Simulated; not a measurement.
# Th4Br16, r2SCAN: a self-consistent calculation at fixed positions

Program: an electronic-structure code (development build), plane waves with its own PAW datasets. The cell is disordered. It was generated, and needn't be a real material.

## Input

Lengths are in Å, energies in eV and positions fractional. Keys for the starting density, mixing and convergence are left out.

```yaml
crystal:
  lattice:
    - [10.224921, 0.089837, -1.57975]
    - [-0.11839, 8.563259, 0.406747]
    - [-1.379761, -0.221455, 8.392841]
  atoms:
    - { symbol: Th, position: [0.788407, 0.633887, 0.90197] }
    - { symbol: Th, position: [0.140751, 0.890251, 0.904549] }
    - { symbol: Th, position: [0.564228, 0.02684, 0.11729] }
    - { symbol: Th, position: [0.607712, 0.497513, 0.263776] }
    - { symbol: Br, position: [0.06187, 0.100833, 0.221887] }
    - { symbol: Br, position: [0.531153, 0.173148, 0.497594] }
    - { symbol: Br, position: [0.889138, 0.056643, 0.467314] }
    - { symbol: Br, position: [0.470676, 0.905703, 0.697668] }
    - { symbol: Br, position: [0.254572, 0.267893, 0.557024] }
    - { symbol: Br, position: [0.268169, 0.351782, 0.214345] }
    - { symbol: Br, position: [0.669908, 0.842476, 0.516349] }
    - { symbol: Br, position: [0.529458, 0.330751, 0.807618] }
    - { symbol: Br, position: [0.814003, 0.203807, 0.946256] }
    - { symbol: Br, position: [0.903161, 0.744175, 0.329148] }
    - { symbol: Br, position: [0.857276, 0.346891, 0.637308] }
    - { symbol: Br, position: [0.388921, 0.619291, 0.856455] }
    - { symbol: Br, position: [0.366658, 0.780034, 0.311456] }
    - { symbol: Br, position: [0.178796, 0.874988, 0.499498] }
    - { symbol: Br, position: [0.110151, 0.556947, 0.613365] }
    - { symbol: Br, position: [0.001514, 0.432058, 0.267494] }
kpoints:
  mp_grid: { grid: [2, 2, 3], shift: [0.0, 0.5, 0.0] }
magnetization:
  spin_polarized: false
scf:
  occupations: { method: gaussian, width: 0.0771 }
  lower_state_search: "off"
hamiltonian:
  pseudopotentials: { kind: paw }
  xc: r2scan
basis:
  ecutwfc: 500
```

## Result

- Free energy: -97664.3574 eV per cell, -4883.2179 eV per atom (its zero depends on the PAW datasets)
- Energy extrapolated to zero smearing: -97664.3206 eV per cell
- Valence electrons: 160
- k-points at the start of the run: 6
- Spin: not polarised

Electrons near each atom are the smooth valence density's integral over a sphere (radii in Å: Th 1.40, Br 1.40). The spheres may overlap, only waves up to 11 Å⁻¹ are summed, and the values aren't ionic charges.

| Atom | Electrons |
|---|---|
| Th 1 | 8.23 |
| Th 2 | 8.21 |
| Th 3 | 8.22 |
| Th 4 | 8.21 |
| Br 5 | 5.92 |
| Br 6 | 5.97 |
| Br 7 | 5.99 |
| Br 8 | 5.98 |
| Br 9 | 5.92 |
| Br 10 | 5.98 |
| Br 11 | 6.03 |
| Br 12 | 5.96 |
| Br 13 | 5.96 |
| Br 14 | 5.93 |
| Br 15 | 5.97 |
| Br 16 | 5.97 |
| Br 17 | 5.98 |
| Br 18 | 5.96 |
| Br 19 | 5.92 |
| Br 20 | 5.95 |

Long-wave Fourier components of the smooth valence density, as its integral over the cell times exp(-iG·r), in electrons:

| h k l | d, Å | Re | Im |
|---|---|---|---|
| 1 0 0 | 9.833 | -3.91 | 3.91 |
| 0 1 0 | 8.571 | 3.19 | 1.76 |
| 0 0 1 | 8.085 | -10.8 | -5.92 |
| 1 0 -1 | 7.491 | -5.05 | 9.52 |
| 1 -1 0 | 6.478 | -6.13 | -5.15 |
| 1 1 0 | 6.444 | 1.44 | -3.72 |
| 0 1 1 | 5.941 | -7.99 | 0.49 |
| 0 1 -1 | 5.823 | -0.14 | 3.31 |
| 1 -1 -1 | 5.705 | -4.07 | 5.24 |
| 1 1 -1 | 5.578 | 10.8 | -11.4 |
| 1 0 1 | 5.466 | -4.46 | 1.55 |
| 2 0 -1 | 4.937 | 4.40 | 8.29 |
| 2 0 0 | 4.917 | 4.80 | -4.49 |
| 1 1 1 | 4.631 | 7.66 | 0.35 |

This state isn't known to be the ground state.
